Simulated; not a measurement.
# Ni4As4Se4, PBE: a self-consistent calculation at fixed positions

Program: an electronic-structure code (development build), plane waves with its own PAW datasets. The cell matches entry 9012260 of the Crystallography Open Database, at 1.000 times its volume per atom.

## Input

Lengths are in Å, energies in eV and positions fractional. Keys for the starting density, mixing and convergence are left out.

```yaml
crystal:
  lattice:
    - [5.847595, 0.0, 0.0]
    - [0.0, 5.847595, 0.0]
    - [0.0, 0.0, 5.847595]
  atoms:
    - { symbol: Ni, position: [0.0001, 0.0001, 0.0001] }
    - { symbol: Ni, position: [0.4999, 0.9999, 0.5001] }
    - { symbol: Ni, position: [0.5001, 0.4999, 0.9999] }
    - { symbol: Ni, position: [0.9999, 0.5001, 0.4999] }
    - { symbol: As, position: [0.6208, 0.6208, 0.6208] }
    - { symbol: As, position: [0.8792, 0.3792, 0.1208] }
    - { symbol: As, position: [0.1208, 0.8792, 0.3792] }
    - { symbol: As, position: [0.3792, 0.1208, 0.8792] }
    - { symbol: Se, position: [0.3789, 0.3789, 0.3789] }
    - { symbol: Se, position: [0.1211, 0.6211, 0.8789] }
    - { symbol: Se, position: [0.8789, 0.1211, 0.6211] }
    - { symbol: Se, position: [0.6211, 0.8789, 0.1211] }
kpoints:
  mp_grid: { grid: [3, 3, 3], shift: [0.5, 0.5, 0.5] }
magnetization:
  spin_polarized: false
scf:
  occupations: { method: fermi_dirac }
  lower_state_search: "off"
hamiltonian:
  pseudopotentials: { kind: paw }
  xc: pbe
basis:
  ecutwfc: 420
```

## Result

- Free energy: -64663.2857 eV per cell, -5388.6071 eV per atom (its zero depends on the PAW datasets)
- Energy extrapolated to zero smearing: -64663.1516 eV per cell
- Valence electrons: 196
- k-points at the start of the run: 4
- Spin: not polarised

Electrons near each atom are the smooth valence density's integral over a sphere (radii in Å: Ni 1.38, As 1.40, Se 1.40). The spheres may overlap, only waves up to 11 Å⁻¹ are summed, and the values aren't ionic charges.

| Atom | Electrons |
|---|---|
| Ni 1 | 17.90 |
| Ni 2 | 17.90 |
| Ni 3 | 17.90 |
| Ni 4 | 17.90 |
| As 5 | 14.06 |
| As 6 | 14.06 |
| As 7 | 14.06 |
| As 8 | 14.06 |
| Se 9 | 15.12 |
| Se 10 | 15.12 |
| Se 11 | 15.12 |
| Se 12 | 15.12 |

Long-wave Fourier components of the smooth valence density, as its integral over the cell times exp(-iG·r), in electrons:

| h k l | d, Å | Re | Im |
|---|---|---|---|
| 0 1 1 | 4.135 | 0.00 | 1.78 |
| 0 1 -1 | 4.135 | 0.00 | 1.78 |
| 1 0 1 | 4.135 | 0.00 | 1.78 |
| 1 0 -1 | 4.135 | 0.00 | -1.78 |
| 1 1 0 | 4.135 | 0.00 | 1.78 |
| 1 -1 0 | 4.135 | 0.00 | 1.78 |
| 1 1 1 | 3.376 | 23.3 | 1.26 |
| 1 1 -1 | 3.376 | 23.3 | -1.26 |
| 1 -1 1 | 3.376 | 23.3 | -1.26 |
| 1 -1 -1 | 3.376 | 23.3 | 1.26 |
| 0 0 2 | 2.924 | 57.9 | 0.00 |
| 0 2 0 | 2.924 | 57.9 | 0.00 |
| 2 0 0 | 2.924 | 57.9 | 0.00 |
| 0 1 2 | 2.615 | 0.00 | -2.39 |

This state isn't known to be the ground state.
